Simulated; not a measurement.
# Si3Al2Sr2, r2SCAN: a self-consistent calculation at fixed positions

Program: an electronic-structure code (development build), plane waves with its own PAW datasets. The cell is a crystal's, with a point defect. It was generated, and needn't be a real material.

## Input

Lengths are in Å, energies in eV and positions fractional. Keys for the starting density, mixing and convergence are left out.

```yaml
crystal:
  lattice:
    - [0.032696, 0.020472, 4.656291]
    - [3.998802, -0.047319, 0.02758]
    - [1.872657, 9.039443, -2.274068]
  atoms:
    - { symbol: Si, position: [0.381134, 0.621433, 0.737818] }
    - { symbol: Si, position: [0.661206, 0.42226, 0.26589] }
    - { symbol: Al, position: [0.425366, 0.0449, 0.872321] }
    - { symbol: Al, position: [0.629295, 0.851724, 0.134232] }
    - { symbol: Sr, position: [0.965138, 0.451052, 0.000637] }
    - { symbol: Sr, position: [0.224161, 0.762004, 0.392833] }
    - { symbol: Si, position: [0.790099, 0.144147, 0.645029] }
kpoints:
  mp_grid: { grid: [4, 5, 2], shift: [0.0, 0.5, 0.0] }
magnetization:
  spin_polarized: false
scf:
  occupations: { method: fermi_dirac }
  lower_state_search: "off"
hamiltonian:
  pseudopotentials: { kind: paw }
  xc: r2scan
basis:
  ecutwfc: 500
```

## Result

- Free energy: -10105.5053 eV per cell, -1443.6436 eV per atom (its zero depends on the PAW datasets)
- Energy extrapolated to zero smearing: -10105.4494 eV per cell
- Valence electrons: 38
- k-points at the start of the run: 22
- Spin: not polarised

Electrons near each atom are the smooth valence density's integral over a sphere (radii in Å: Si 1.40, Al 1.40, Sr 1.40). The spheres may overlap, only waves up to 11 Å⁻¹ are summed, and the values aren't ionic charges.

| Atom | Electrons |
|---|---|
| Si 1 | 3.31 |
| Si 2 | 3.59 |
| Al 3 | 2.37 |
| Al 4 | 2.70 |
| Sr 5 | 8.14 |
| Sr 6 | 8.05 |
| Si 7 | 2.72 |

Long-wave Fourier components of the smooth valence density, as its integral over the cell times exp(-iG·r), in electrons:

| h k l | d, Å | Re | Im |
|---|---|---|---|
| 0 0 1 | 9.071 | 2.70 | -2.96 |
| 0 0 2 | 4.536 | 2.74 | 4.37 |
| 1 0 0 | 4.520 | 2.81 | -1.99 |
| 1 0 -1 | 4.500 | 4.88 | 6.36 |
| 0 1 0 | 3.924 | -5.61 | 3.86 |
| 0 1 1 | 3.884 | -1.68 | -3.89 |
| 1 0 1 | 3.705 | 2.62 | 4.13 |
| 1 0 -2 | 3.673 | 0.26 | -1.02 |
| 0 1 -1 | 3.372 | -7.83 | -5.77 |
| 0 1 2 | 3.299 | -7.60 | -0.68 |
| 1 1 0 | 3.054 | 2.68 | -2.36 |
| 0 0 3 | 3.024 | 7.40 | -3.65 |
| 1 -1 -1 | 3.012 | 2.04 | -0.98 |
| 1 1 -1 | 2.906 | -7.98 | -0.85 |

This state isn't known to be the ground state.
